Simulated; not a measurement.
# Pb4S2F2Cl2, PBE: a self-consistent calculation at fixed positions

Program: an electronic-structure code (development build), plane waves with its own PAW datasets. The cell is a known structure type with other elements put in, then strained and with its atoms displaced. It was generated, and needn't be a real material.

## Input

Lengths are in Å, energies in eV and positions fractional. Keys for the starting density, mixing and convergence are left out.

```yaml
crystal:
  lattice:
    - [-5.866751, -0.01291, -0.025757]
    - [-0.012921, -5.886811, -0.00779]
    - [0.034686, 2.951935, 6.416513]
  atoms:
    - { symbol: Pb, position: [0.773753, 0.89551, 0.301558] }
    - { symbol: Pb, position: [0.195421, 0.384119, 0.292076] }
    - { symbol: Pb, position: [0.794878, 0.595374, 0.695034] }
    - { symbol: Pb, position: [0.213466, 0.104019, 0.67165] }
    - { symbol: S, position: [0.984236, 0.257171, 0.505288] }
    - { symbol: S, position: [0.981923, 0.767617, 0.519272] }
    - { symbol: F, position: [0.522934, 0.236742, 0.506965] }
    - { symbol: F, position: [0.522357, 0.781471, 0.508934] }
    - { symbol: Cl, position: [0.779083, 0.261096, 0.004023] }
    - { symbol: Cl, position: [0.214122, 0.74783, 0.00605] }
kpoints:
  mp_grid: { grid: [3, 4, 3], shift: [0.0, 0.5, 0.5] }
magnetization:
  spin_polarized: false
scf:
  occupations: { method: fermi_dirac }
  lower_state_search: "off"
hamiltonian:
  pseudopotentials: { kind: paw }
  xc: pbe
basis:
  ecutwfc: 420
```

## Result

- Free energy: -53202.6599 eV per cell, -5320.2660 eV per atom (its zero depends on the PAW datasets)
- Energy extrapolated to zero smearing: -53202.6598 eV per cell
- Valence electrons: 96
- k-points at the start of the run: 18
- Spin: not polarised

Electrons near each atom are the smooth valence density's integral over a sphere (radii in Å: Pb 1.40, S 1.32, F 0.96, Cl 1.28). The spheres may overlap, only waves up to 11 Å⁻¹ are summed, and the values aren't ionic charges.

| Atom | Electrons |
|---|---|
| Pb 1 | 12.19 |
| Pb 2 | 12.08 |
| Pb 3 | 12.41 |
| Pb 4 | 12.35 |
| S 5 | 6.28 |
| S 6 | 6.13 |
| F 7 | 6.69 |
| F 8 | 6.68 |
| Cl 9 | 6.15 |
| Cl 10 | 6.15 |

Long-wave Fourier components of the smooth valence density, as its integral over the cell times exp(-iG·r), in electrons:

| h k l | d, Å | Re | Im |
|---|---|---|---|
| 0 0 1 | 6.412 | -27.4 | 0.06 |
| 1 0 0 | 5.867 | 10.2 | 3.39 |
| 0 1 -1 | 5.355 | -3.26 | 2.03 |
| 0 1 0 | 5.345 | 1.82 | -1.15 |
| 1 0 -1 | 4.348 | 3.32 | -1.78 |
| 1 0 1 | 4.310 | 2.63 | -2.04 |
| 1 1 -1 | 3.970 | -6.55 | 0.28 |
| 1 1 0 | 3.951 | -16.2 | -1.55 |
| 1 -1 0 | 3.950 | 9.72 | 0.04 |
| 1 -1 1 | 3.940 | 13.0 | 0.45 |
| 0 1 -2 | 3.463 | 3.95 | 0.29 |
| 0 1 1 | 3.455 | -4.25 | 0.06 |
| 0 0 2 | 3.206 | 1.09 | -5.42 |
| 1 1 -2 | 2.995 | 34.1 | -1.13 |

This state isn't known to be the ground state.
